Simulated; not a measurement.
# K2I2Cu2Cl2, PBE: a self-consistent calculation at fixed positions

Program: an electronic-structure code (development build), plane waves with its own PAW datasets. The cell is a known structure type with other elements put in, at an estimated volume. It was generated, and needn't be a real material.

## Input

Lengths are in Å, energies in eV and positions fractional. Keys for the starting density, mixing and convergence are left out.

```yaml
crystal:
  lattice:
    - [4.636008, 0.0, 0.0]
    - [2.318004, -7.514368, 0.0]
    - [0.0, 0.0, -7.329804]
  atoms:
    - { symbol: K, position: [0.39647, 0.20706, 0.25] }
    - { symbol: K, position: [0.60353, 0.79294, 0.75] }
    - { symbol: I, position: [0.29755, 0.4049, 0.75] }
    - { symbol: I, position: [0.70245, 0.5951, 0.25] }
    - { symbol: Cu, position: [0.88317, 0.23366, 0.75] }
    - { symbol: Cu, position: [0.11683, 0.76634, 0.25] }
    - { symbol: Cl, position: [0.0, 0.0, 0.5] }
    - { symbol: Cl, position: [0.0, 0.0, 0.0] }
kpoints:
  mp_grid: { grid: [4, 3, 3], shift: [0.5, 0.5, 0.5] }
magnetization:
  spin_polarized: false
scf:
  occupations: { method: fermi_dirac }
  lower_state_search: "off"
hamiltonian:
  pseudopotentials: { kind: paw }
  xc: pbe
basis:
  ecutwfc: 420
```

## Result

- Free energy: -33518.6728 eV per cell, -4189.8341 eV per atom (its zero depends on the PAW datasets)
- Energy extrapolated to zero smearing: -33518.6727 eV per cell
- Valence electrons: 104
- k-points at the start of the run: 12
- Spin: not polarised

Electrons near each atom are the smooth valence density's integral over a sphere (radii in Å: K 1.40, I 1.40, Cu 1.40, Cl 1.28). The spheres may overlap, only waves up to 11 Å⁻¹ are summed, and the values aren't ionic charges.

| Atom | Electrons |
|---|---|
| K 1 | 7.79 |
| K 2 | 7.79 |
| I 3 | 15.14 |
| I 4 | 15.14 |
| Cu 5 | 18.25 |
| Cu 6 | 18.25 |
| Cl 7 | 6.22 |
| Cl 8 | 6.22 |

Long-wave Fourier components of the smooth valence density, as its integral over the cell times exp(-iG·r), in electrons:

| h k l | d, Å | Re | Im |
|---|---|---|---|
| 0 1 0 | 7.514 | -5.01 | 0.00 |
| 0 1 1 | 5.247 | 36.5 | 0.00 |
| 0 1 -1 | 5.247 | -36.5 | 0.00 |
| 1 0 0 | 4.430 | 16.9 | 0.00 |
| 1 1 0 | 4.430 | 16.9 | 0.00 |
| 1 0 1 | 3.791 | -5.53 | 0.00 |
| 1 0 -1 | 3.791 | 5.53 | 0.00 |
| 1 1 1 | 3.791 | 5.53 | 0.00 |
| 1 1 -1 | 3.791 | -5.53 | 0.00 |
| 0 2 0 | 3.757 | -23.3 | 0.00 |
| 0 0 2 | 3.665 | -57.7 | 0.00 |
| 1 2 0 | 3.403 | 11.7 | 0.00 |
| 1 -1 0 | 3.403 | 11.7 | 0.00 |
| 0 2 1 | 3.344 | -20.1 | 0.00 |

This state isn't known to be the ground state.
